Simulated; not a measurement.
# LaSb, BLYP: a self-consistent calculation at fixed positions

Program: an electronic-structure code (development build), plane waves with its own PAW datasets. The cell matches entry 1538267 of the Crystallography Open Database, at 1.019 times its volume per atom.

## Input

Lengths are in Å, energies in eV and positions fractional. Keys for the starting density, mixing and convergence are left out.

```yaml
crystal:
  lattice:
    - [0.0, 3.270768, 3.270768]
    - [3.270768, 0.0, 3.270768]
    - [3.270768, 3.270768, 0.0]
  atoms:
    - { symbol: La, position: [0.0, 0.0, 0.0] }
    - { symbol: Sb, position: [0.5, 0.5, 0.5] }
kpoints:
  mp_grid: { grid: [5, 5, 5], shift: [0.0, 0.0, 0.0] }
magnetization:
  spin_polarized: false
scf:
  occupations: { method: gaussian, width: 0.2844 }
  lower_state_search: "off"
hamiltonian:
  pseudopotentials: { kind: paw }
  xc: blyp
basis:
  ecutwfc: 420
```

## Result

- Free energy: -12772.8697 eV per cell, -6386.4349 eV per atom (its zero depends on the PAW datasets)
- Energy extrapolated to zero smearing: -12772.8605 eV per cell
- Valence electrons: 26
- k-points at the start of the run: 10
- Spin: not polarised

Electrons near each atom are the smooth valence density's integral over a sphere (radii in Å: La 1.40, Sb 1.40). The spheres may overlap, only waves up to 11 Å⁻¹ are summed, and the values aren't ionic charges.

| Atom | Electrons |
|---|---|
| La 1 | 8.16 |
| Sb 2 | 13.32 |

Long-wave Fourier components of the smooth valence density, as its integral over the cell times exp(-iG·r), in electrons:

| h k l | d, Å | Re | Im |
|---|---|---|---|
| 0 0 1 | 3.777 | -5.10 | 0.00 |
| 0 1 0 | 3.777 | -5.10 | 0.00 |
| 1 0 0 | 3.777 | -5.10 | 0.00 |
| 1 1 1 | 3.777 | -5.10 | 0.00 |
| 0 1 1 | 3.271 | 14.2 | 0.00 |
| 1 0 1 | 3.271 | 14.2 | 0.00 |
| 1 1 0 | 3.271 | 14.2 | 0.00 |
| 0 1 -1 | 2.313 | 9.17 | 0.00 |
| 1 0 -1 | 2.313 | 9.17 | 0.00 |
| 1 1 2 | 2.313 | 9.17 | 0.00 |
| 1 2 1 | 2.313 | 9.17 | 0.00 |
| 1 -1 0 | 2.313 | 9.17 | 0.00 |
| 2 1 1 | 2.313 | 9.17 | 0.00 |
| 0 1 2 | 1.972 | -4.27 | 0.00 |

This state isn't known to be the ground state.
